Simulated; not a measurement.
# CuY, a composed functional: a self-consistent calculation at fixed positions

Program: an electronic-structure code (development build), plane waves with its own PAW datasets. The cell is a known structure type with other elements put in, then strained and with its atoms displaced. It was generated, and needn't be a real material.

## Input

Lengths are in Å, energies in eV and positions fractional. Keys for the starting density, mixing and convergence are left out.

```yaml
crystal:
  lattice:
    - [3.597521, 0.018893, 0.012313]
    - [0.018893, 3.197649, 0.123795]
    - [0.012313, 0.123795, 3.575996]
  atoms:
    - { symbol: Cu, position: [0.041146, 0.050777, 0.975042] }
    - { symbol: "Y", position: [0.482078, 0.511472, 0.542158] }
kpoints:
  mp_grid: { grid: [5, 6, 5], shift: [0.5, 0.5, 0.0] }
magnetization:
  spin_polarized: false
scf:
  occupations: { method: fermi_dirac }
  lower_state_search: "off"
hamiltonian:
  pseudopotentials: { kind: paw }
  xc: { exchange: r2scan, correlation: pbesol }
basis:
  ecutwfc: 500
```

## Result

- Free energy: -10502.5192 eV per cell, -5251.2596 eV per atom (its zero depends on the PAW datasets)
- Energy extrapolated to zero smearing: -10502.4983 eV per cell
- Valence electrons: 30
- k-points at the start of the run: 75
- Spin: not polarised

Electrons near each atom are the smooth valence density's integral over a sphere (radii in Å: Cu 1.40, Y 1.40). The spheres may overlap, only waves up to 11 Å⁻¹ are summed, and the values aren't ionic charges.

| Atom | Electrons |
|---|---|
| Cu 1 | 18.57 |
| Y 2 | 8.92 |

Long-wave Fourier components of the smooth valence density, as its integral over the cell times exp(-iG·r), in electrons:

| h k l | d, Å | Re | Im |
|---|---|---|---|
| 1 0 0 | 3.597 | 8.95 | -4.76 |
| 0 0 1 | 3.568 | 9.49 | 4.12 |
| 0 1 0 | 3.191 | 8.72 | -4.33 |
| 1 0 1 | 2.541 | 17.5 | -1.99 |
| 1 0 -1 | 2.526 | 16.0 | -3.88 |
| 0 1 1 | 2.470 | 16.8 | -3.46 |
| 1 1 0 | 2.400 | 14.7 | -6.92 |
| 1 -1 0 | 2.375 | 16.6 | 1.48 |
| 0 1 -1 | 2.297 | 14.7 | -5.08 |
| 1 1 1 | 2.049 | 7.50 | -4.02 |
| 1 -1 -1 | 2.025 | 8.63 | -2.41 |
| 1 1 -1 | 1.939 | 5.52 | -8.20 |
| 1 -1 1 | 1.933 | 8.01 | 2.59 |
| 2 0 0 | 1.799 | 11.2 | -4.66 |

This state isn't known to be the ground state.
